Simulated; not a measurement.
# Hg2F2, r2SCAN: a self-consistent calculation at fixed positions

Program: an electronic-structure code (development build), plane waves with its own PAW datasets. The cell is a known structure type with other elements put in, then strained and with its atoms displaced. It was generated, and needn't be a real material.

## Input

Lengths are in Å, energies in eV and positions fractional. Keys for the starting density, mixing and convergence are left out.

```yaml
crystal:
  lattice:
    - [-0.003737, 4.081815, -0.010354]
    - [4.118055, -0.003737, -0.009488]
    - [2.068483, 2.051397, -4.884265]
  atoms:
    - { symbol: Hg, position: [0.090541, 0.113995, 0.737839] }
    - { symbol: Hg, position: [0.853876, 0.886662, 0.249281] }
    - { symbol: F, position: [0.329516, 0.361294, 0.31403] }
    - { symbol: F, position: [0.610148, 0.666711, 0.708669] }
kpoints:
  mp_grid: { grid: [5, 5, 4], shift: [0.0, 0.5, 0.5] }
magnetization:
  spin_polarized: false
scf:
  occupations: { method: fermi_dirac }
  lower_state_search: "off"
hamiltonian:
  pseudopotentials: { kind: paw }
  xc: r2scan
basis:
  ecutwfc: 500
```

## Result

- Free energy: -29274.3186 eV per cell, -7318.5796 eV per atom (its zero depends on the PAW datasets)
- Energy extrapolated to zero smearing: -29274.3186 eV per cell
- Valence electrons: 54
- k-points at the start of the run: 50
- Spin: not polarised

Electrons near each atom are the smooth valence density's integral over a sphere (radii in Å: Hg 1.40, F 0.96). The spheres may overlap, only waves up to 11 Å⁻¹ are summed, and the values aren't ionic charges.

| Atom | Electrons |
|---|---|
| Hg 1 | 18.57 |
| Hg 2 | 18.50 |
| F 3 | 6.67 |
| F 4 | 6.64 |

Long-wave Fourier components of the smooth valence density, as its integral over the cell times exp(-iG·r), in electrons:

| h k l | d, Å | Re | Im |
|---|---|---|---|
| 0 0 1 | 4.874 | -5.08 | 0.27 |
| 0 1 1 | 3.800 | 11.4 | 1.81 |
| 0 1 0 | 3.787 | 15.2 | 0.58 |
| 1 0 1 | 3.772 | 12.3 | 3.29 |
| 1 0 0 | 3.758 | 13.6 | 2.30 |
| 1 -1 0 | 2.902 | 34.3 | 7.23 |
| 1 1 1 | 2.896 | 34.3 | 5.41 |
| 0 1 2 | 2.557 | -7.83 | -3.53 |
| 1 0 2 | 2.549 | -6.49 | -3.77 |
| 0 1 -1 | 2.545 | -4.94 | 0.46 |
| 1 0 -1 | 2.536 | -5.79 | 0.40 |
| 1 1 2 | 2.497 | -7.34 | -0.78 |
| 1 -1 1 | 2.494 | -3.81 | -0.81 |
| 1 -1 -1 | 2.493 | -3.52 | -1.00 |

This state isn't known to be the ground state.
